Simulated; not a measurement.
# Bi2Ba2S8B2, r2SCAN: a self-consistent calculation at fixed positions

Program: an electronic-structure code (development build), plane waves with its own PAW datasets. The cell is a slab in vacuum. It was generated, and needn't be a real material.

## Input

Lengths are in Å, energies in eV and positions fractional. Keys for the starting density, mixing and convergence are left out.

```yaml
crystal:
  lattice:
    - [6.10309, 0.0, 0.0]
    - [-2.895197, 9.337274, 0.0]
    - [0.0, 0.0, 21.02350054]
  atoms:
    - { symbol: Bi, position: [0.268128, 0.087536, 0.55077321] }
    - { symbol: Bi, position: [0.433086, 0.416771, 0.45834902] }
    - { symbol: Ba, position: [0.578785, 0.720159, 0.59569055] }
    - { symbol: Ba, position: [0.148596, 0.787921, 0.40430945] }
    - { symbol: S, position: [0.15797, 0.818659, 0.55925082] }
    - { symbol: S, position: [0.544027, 0.704393, 0.43993917] }
    - { symbol: S, position: [0.779779, 0.059644, 0.56503459] }
    - { symbol: S, position: [0.94064, 0.430692, 0.42607558] }
    - { symbol: S, position: [0.531936, 0.065639, 0.43696628] }
    - { symbol: S, position: [0.662513, 0.437669, 0.53824467] }
    - { symbol: S, position: [0.176568, 0.416203, 0.5601957] }
    - { symbol: S, position: [0.049082, 0.070504, 0.43788316] }
    - { symbol: B, position: [0.788304, 0.087711, 0.48771234] }
    - { symbol: B, position: [0.953812, 0.450189, 0.49869719] }
kpoints:
  mp_grid: { grid: [3, 2, 1], shift: [0.0, 0.5, 0.0] }
magnetization:
  spin_polarized: false
scf:
  occupations: { method: gaussian, width: 0.0207 }
  lower_state_search: "off"
hamiltonian:
  pseudopotentials: { kind: paw }
  xc: r2scan
efield:
  axis: 3
  dipole_correction: true
basis:
  ecutwfc: 500
```

## Result

- Free energy: -44319.9120 eV per cell, -3165.7080 eV per atom (its zero depends on the PAW datasets)
- Energy extrapolated to zero smearing: -44319.9120 eV per cell
- Valence electrons: 104
- k-points at the start of the run: 3
- Spin: not polarised

Electrons near each atom are the smooth valence density's integral over a sphere (radii in Å: Bi 1.40, Ba 1.40, S 1.32, B 1.15). The spheres may overlap, only waves up to 11 Å⁻¹ are summed, and the values aren't ionic charges.

| Atom | Electrons |
|---|---|
| Bi 1 | 12.66 |
| Bi 2 | 12.98 |
| Ba 3 | 7.31 |
| Ba 4 | 7.35 |
| S 5 | 5.31 |
| S 6 | 5.28 |
| S 7 | 5.67 |
| S 8 | 5.81 |
| S 9 | 5.45 |
| S 10 | 5.78 |
| S 11 | 5.38 |
| S 12 | 5.39 |
| B 13 | 3.37 |
| B 14 | 3.52 |

Long-wave Fourier components of the smooth valence density, as the integral over the cell of the density times exp(-iG·r), in electrons:

| h k l | d, Å | Re | Im |
|---|---|---|---|
| 0 0 1 | 21.023 | -94.2 | -0.77 |
| 0 0 2 | 10.512 | 68.5 | 1.17 |
| 0 1 0 | 9.337 | 1.06 | -3.13 |
| 0 1 1 | 8.534 | -0.59 | 8.41 |
| 0 1 -1 | 8.534 | -0.52 | 1.59 |
| 0 0 3 | 7.008 | -35.6 | -1.00 |
| 0 1 2 | 6.981 | -0.79 | -16.0 |
| 0 1 -2 | 6.981 | -0.76 | -2.78 |
| 1 0 0 | 5.829 | -8.83 | -13.3 |
| 1 -1 0 | 5.772 | 9.39 | -4.98 |
| 1 0 1 | 5.617 | 7.54 | 10.3 |
| 1 0 -1 | 5.617 | 9.28 | 14.0 |
| 0 1 3 | 5.605 | 2.66 | 22.7 |
| 0 1 -3 | 5.605 | 2.30 | 4.16 |

This state isn't known to be the ground state.
